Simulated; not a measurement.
# Br, r2SCAN: a self-consistent calculation at fixed positions

Program: an electronic-structure code (development build), plane waves with its own PAW datasets. The system is an isolated atom, molecule or cluster in a periodic box.

## Input

Lengths are in Å, energies in eV and positions fractional. Keys for the starting density, mixing and convergence are left out.

```yaml
crystal:
  lattice:
    - [11.188367, 0.0, 0.0]
    - [0.0, 11.71865, 0.0]
    - [0.0, 0.0, 9.602221]
  atoms:
    - { symbol: Br, position: [0.83638, 0.412142, 0.816033] }
kpoints:
  mp_grid: { grid: [1, 1, 1], shift: [0.0, 0.0, 0.0] }
magnetization:
  spin_polarized: false
scf:
  occupations: { method: gaussian, width: 0.1289 }
  lower_state_search: "off"
hamiltonian:
  pseudopotentials: { kind: paw }
  xc: r2scan
basis:
  ecutwfc: 500
```

## Result

- Free energy: -2791.1459 eV per cell, -2791.1459 eV per atom (its zero depends on the PAW datasets)
- Energy extrapolated to zero smearing: -2791.0776 eV per cell
- Valence electrons: 7
- k-points at the start of the run: 1
- Spin: not polarised

Electrons near each atom are the smooth valence density's integral over a sphere (radii in Å: Br 1.40). The spheres may overlap, only waves up to 11 Å⁻¹ are summed, and the values aren't ionic charges.

| Atom | Electrons |
|---|---|
| Br 1 | 5.72 |

Long-wave Fourier components of the smooth valence density, as its integral over the cell times exp(-iG·r), in electrons:

| h k l | d, Å | Re | Im |
|---|---|---|---|
| 0 1 0 | 11.719 | -5.60 | -3.45 |
| 1 0 0 | 11.188 | 3.38 | 5.60 |
| 0 0 1 | 9.602 | 2.57 | 5.84 |
| 1 1 0 | 8.092 | 0.06 | -6.15 |
| 1 -1 0 | 8.092 | -5.47 | -2.82 |
| 0 1 1 | 7.427 | 0.82 | -5.95 |
| 0 1 -1 | 7.427 | -4.95 | 3.41 |
| 1 0 1 | 7.287 | -3.44 | 4.88 |
| 1 0 -1 | 7.287 | 5.92 | -0.76 |
| 1 1 1 | 6.188 | 5.16 | -2.22 |
| 1 1 -1 | 6.188 | -5.12 | -2.31 |
| 1 -1 1 | 6.188 | 0.34 | -5.61 |
| 1 -1 -1 | 6.188 | -4.37 | 3.53 |
| 0 2 0 | 5.859 | 2.47 | 4.89 |

This state isn't known to be the ground state.
